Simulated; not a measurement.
# Cs2Cl4Cd, PBE: a self-consistent calculation at fixed positions

Program: an electronic-structure code (development build), plane waves with its own PAW datasets. The cell is a crystal's, with a point defect. It was generated, and needn't be a real material.

## Input

Lengths are in Å, energies in eV and positions fractional. Keys for the starting density, mixing and convergence are left out.

```yaml
crystal:
  lattice:
    - [0.002501, 5.14579, -0.000549]
    - [5.149111, 0.002501, -0.001741]
    - [2.5786, 2.575026, -8.264196]
  atoms:
    - { symbol: Cs, position: [0.41854, 0.391964, 0.271544] }
    - { symbol: Cs, position: [0.661961, 0.631432, 0.709954] }
    - { symbol: Cl, position: [0.90196, 0.949304, 0.015465] }
    - { symbol: Cd, position: [0.22075, 0.102867, 0.736317] }
    - { symbol: Cl, position: [0.904014, 0.8798, 0.303829] }
    - { symbol: Cl, position: [0.551607, 0.03633, 0.999356] }
    - { symbol: Cl, position: [0.010636, 0.475087, 0.973349] }
kpoints:
  mp_grid: { grid: [4, 4, 2], shift: [0.5, 0.0, 0.0] }
magnetization:
  spin_polarized: false
scf:
  occupations: { method: fermi_dirac, width: 0.0146 }
  lower_state_search: "off"
hamiltonian:
  pseudopotentials: { kind: paw }
  xc: pbe
total_charge: 2
basis:
  ecutwfc: 420
```

## Result

- Free energy: -23926.7358 eV per cell, -3418.1051 eV per atom (its zero depends on the PAW datasets)
- Energy extrapolated to zero smearing: -23926.7352 eV per cell
- Valence electrons: 64
- k-points at the start of the run: 16
- Spin: not polarised

Electrons near each atom are the smooth valence density's integral over a sphere (radii in Å: Cs 1.40, Cl 1.28, Cd 1.40). The spheres may overlap, only waves up to 11 Å⁻¹ are summed, and the values aren't ionic charges.

| Atom | Electrons |
|---|---|
| Cs 1 | 6.64 |
| Cs 2 | 6.64 |
| Cl 3 | 6.35 |
| Cd 4 | 18.51 |
| Cl 5 | 6.04 |
| Cl 6 | 6.33 |
| Cl 7 | 6.10 |

Long-wave Fourier components of the smooth valence density, as its integral over the cell times exp(-iG·r), in electrons:

| h k l | d, Å | Re | Im |
|---|---|---|---|
| 0 0 1 | 8.263 | 12.3 | 12.7 |
| 0 1 1 | 4.917 | 9.98 | 7.52 |
| 0 1 0 | 4.915 | 13.6 | -6.17 |
| 1 0 1 | 4.913 | 16.5 | 5.17 |
| 1 0 0 | 4.913 | 4.28 | -7.02 |
| 0 0 2 | 4.131 | -14.6 | 0.38 |
| 0 1 2 | 3.763 | -5.51 | 4.42 |
| 1 0 2 | 3.761 | 2.22 | 18.0 |
| 0 1 -1 | 3.760 | -3.65 | -9.44 |
| 1 0 -1 | 3.760 | -8.54 | 2.16 |
| 1 1 1 | 3.642 | 20.3 | -5.74 |
| 1 -1 0 | 3.638 | 19.0 | -9.60 |
| 1 1 2 | 3.333 | -6.23 | 14.8 |
| 1 1 0 | 3.332 | -10.2 | -4.34 |

This state isn't known to be the ground state.
